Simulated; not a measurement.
# SrB2, LDA: a self-consistent calculation at fixed positions

Program: an electronic-structure code (development build), plane waves with its own PAW datasets. The cell is a known structure type with other elements put in, at an estimated volume. It was generated, and needn't be a real material.

## Input

Lengths are in Å, energies in eV and positions fractional. Keys for the starting density, mixing and convergence are left out.

```yaml
crystal:
  lattice:
    - [1.720536, 2.980055, 0.0]
    - [-1.720536, 2.980055, 0.0]
    - [0.0, 0.0, 4.005837]
  atoms:
    - { symbol: Sr, position: [0.0, 0.0, 0.0] }
    - { symbol: B, position: [0.3333, 0.3334, 0.5] }
    - { symbol: B, position: [0.6666, 0.6667, 0.5] }
kpoints:
  mp_grid: { grid: [6, 6, 5], shift: [0.0, 0.0, 0.5] }
magnetization:
  spin_polarized: false
scf:
  occupations: { method: gaussian, width: 0.0806 }
  lower_state_search: "off"
hamiltonian:
  pseudopotentials: { kind: paw }
  xc: lda
basis:
  ecutwfc: 420
```

## Result

- Free energy: -3743.2532 eV per cell, -1247.7511 eV per atom (its zero depends on the PAW datasets)
- Energy extrapolated to zero smearing: -3743.2515 eV per cell
- Valence electrons: 16
- k-points at the start of the run: 39
- Spin: not polarised

Electrons near each atom are the smooth valence density's integral over a sphere (radii in Å: Sr 1.40, B 1.15). The spheres may overlap, only waves up to 11 Å⁻¹ are summed, and the values aren't ionic charges.

| Atom | Electrons |
|---|---|
| Sr 1 | 8.31 |
| B 2 | 2.73 |
| B 3 | 2.73 |

Long-wave Fourier components of the smooth valence density, as its integral over the cell times exp(-iG·r), in electrons:

| h k l | d, Å | Re | Im |
|---|---|---|---|
| 0 0 1 | 4.006 | 2.21 | 0.00 |
| 0 1 0 | 2.980 | 3.28 | 0.00 |
| 1 0 0 | 2.980 | 3.28 | 0.00 |
| 1 1 0 | 2.980 | 3.28 | 0.00 |
| 0 1 1 | 2.391 | 4.24 | 0.00 |
| 0 1 -1 | 2.391 | 4.24 | 0.00 |
| 1 0 1 | 2.391 | 4.24 | 0.00 |
| 1 0 -1 | 2.391 | 4.24 | 0.00 |
| 1 1 1 | 2.391 | 4.23 | 0.00 |
| 1 1 -1 | 2.391 | 4.23 | 0.00 |
| 0 0 2 | 2.003 | 3.15 | 0.00 |
| 1 -1 0 | 1.720 | 1.71 | 0.00 |
| 1 2 0 | 1.720 | 1.71 | 0.00 |
| 2 1 0 | 1.720 | 1.71 | 0.00 |

This state isn't known to be the ground state.
